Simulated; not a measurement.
# C2Y4, r2SCAN: a self-consistent calculation at fixed positions

Program: an electronic-structure code (development build), plane waves with its own PAW datasets. The cell is a known structure type with other elements put in, at an estimated volume, with no exact symmetry. It was generated, and needn't be a real material.

## Input

Lengths are in Å, energies in eV and positions fractional. Keys for the starting density, mixing and convergence are left out.

```yaml
crystal:
  lattice:
    - [5.55798246, 3.12903051, -0.12378311]
    - [-1.86328646, 3.14743519, 0.04751143]
    - [-0.13617073, -2.08628174, 6.09026174]
  atoms:
    - { symbol: C, position: [0.990953, 0.976495, 0.013494] }
    - { symbol: C, position: [0.486252, 0.501842, 0.978903] }
    - { symbol: "Y", position: [0.152887, 0.390341, 0.759287] }
    - { symbol: "Y", position: [0.633023, 0.891796, 0.783978] }
    - { symbol: "Y", position: [0.376566, 0.117963, 0.238812] }
    - { symbol: "Y", position: [0.878837, 0.579961, 0.220859] }
kpoints:
  mp_grid: { grid: [3, 5, 3], shift: [0.0, 0.0, 0.0] }
magnetization:
  spin_polarized: false
scf:
  occupations: { method: gaussian, width: 0.0154 }
  lower_state_search: "off"
hamiltonian:
  pseudopotentials: { kind: paw }
  xc: r2scan
basis:
  ecutwfc: 500
```

## Result

- Free energy: -15944.2654 eV per cell, -2657.3776 eV per atom (its zero depends on the PAW datasets)
- Energy extrapolated to zero smearing: -15944.2650 eV per cell
- Valence electrons: 52
- k-points at the start of the run: 23
- Spin: not polarised

Electrons near each atom are the smooth valence density's integral over a sphere (radii in Å: C 1.06, Y 1.40). The spheres may overlap, only waves up to 11 Å⁻¹ are summed, and the values aren't ionic charges.

| Atom | Electrons |
|---|---|
| C 1 | 3.65 |
| C 2 | 3.71 |
| Y 3 | 8.88 |
| Y 4 | 8.92 |
| Y 5 | 8.79 |
| Y 6 | 8.89 |

Long-wave Fourier components of the smooth valence density, as its integral over the cell times exp(-iG·r), in electrons:

| h k l | d, Å | Re | Im |
|---|---|---|---|
| 1 0 0 | 6.238 | -0.77 | -0.88 |
| 0 0 1 | 6.088 | 11.9 | 0.15 |
| 1 0 -1 | 4.897 | -0.81 | 2.82 |
| 1 0 1 | 3.964 | 0.42 | -0.15 |
| 0 1 0 | 3.526 | -0.86 | -0.69 |
| 0 1 -1 | 3.477 | 1.08 | 1.19 |
| 1 -1 0 | 3.175 | 3.41 | 0.31 |
| 2 0 0 | 3.119 | 3.02 | 1.15 |
| 1 1 -1 | 3.096 | 6.01 | 0.53 |
| 2 0 -1 | 3.045 | -15.7 | 3.28 |
| 0 0 2 | 3.044 | -15.0 | 0.43 |
| 1 0 -2 | 2.993 | 0.64 | 3.97 |
| 1 -1 1 | 2.982 | -15.7 | 2.24 |
| 1 1 0 | 2.974 | -15.3 | 1.39 |

This state isn't known to be the ground state.
